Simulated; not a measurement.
# ThPd2Si2, r2SCAN: a self-consistent calculation at fixed positions

Program: an electronic-structure code (development build), plane waves with its own PAW datasets. The cell is a known structure type with other elements put in, at an estimated volume. It was generated, and needn't be a real material.

## Input

Lengths are in Å, energies in eV and positions fractional. Keys for the starting density, mixing and convergence are left out.

```yaml
crystal:
  lattice:
    - [0.0, 4.125867, 0.0]
    - [4.125867, 0.0, 0.0]
    - [2.062933, 2.062933, -4.922034]
  atoms:
    - { symbol: Th, position: [0.0, 0.0, 0.0] }
    - { symbol: Pd, position: [0.75, 0.25, 0.5] }
    - { symbol: Pd, position: [0.25, 0.75, 0.5] }
    - { symbol: Si, position: [0.375, 0.375, 0.25] }
    - { symbol: Si, position: [0.625, 0.625, 0.75] }
kpoints:
  mp_grid: { grid: [5, 5, 4], shift: [0.5, 0.5, 0.5] }
magnetization:
  spin_polarized: false
scf:
  occupations: { method: fermi_dirac, width: 0.0682 }
  lower_state_search: "off"
hamiltonian:
  pseudopotentials: { kind: paw }
  xc: r2scan
basis:
  ecutwfc: 500
```

## Result

- Free energy: -28498.7383 eV per cell, -5699.7477 eV per atom (its zero depends on the PAW datasets)
- Energy extrapolated to zero smearing: -28498.7254 eV per cell
- Valence electrons: 56
- k-points at the start of the run: 30
- Spin: not polarised

Electrons near each atom are the smooth valence density's integral over a sphere (radii in Å: Th 1.40, Pd 1.40, Si 1.40). The spheres may overlap, only waves up to 11 Å⁻¹ are summed, and the values aren't ionic charges.

| Atom | Electrons |
|---|---|
| Th 1 | 8.52 |
| Pd 2 | 17.78 |
| Pd 3 | 17.78 |
| Si 4 | 3.88 |
| Si 5 | 3.88 |

Long-wave Fourier components of the smooth valence density, as its integral over the cell times exp(-iG·r), in electrons:

| h k l | d, Å | Re | Im |
|---|---|---|---|
| 0 0 1 | 4.922 | -22.7 | 0.00 |
| 0 1 0 | 3.805 | 3.05 | 0.00 |
| 0 1 1 | 3.805 | 3.04 | 0.00 |
| 1 0 0 | 3.805 | 3.05 | 0.00 |
| 1 0 1 | 3.805 | 3.04 | 0.00 |
| 1 1 1 | 2.917 | -17.4 | 0.00 |
| 1 -1 0 | 2.917 | -17.4 | 0.00 |
| 0 1 2 | 2.568 | 3.43 | 0.00 |
| 0 1 -1 | 2.568 | 3.42 | 0.00 |
| 1 0 2 | 2.568 | 3.43 | 0.00 |
| 1 0 -1 | 2.568 | 3.42 | 0.00 |
| 1 1 2 | 2.510 | 22.2 | 0.00 |
| 1 -1 1 | 2.510 | 22.2 | 0.00 |
| 1 -1 -1 | 2.510 | 22.2 | 0.00 |

This state isn't known to be the ground state.
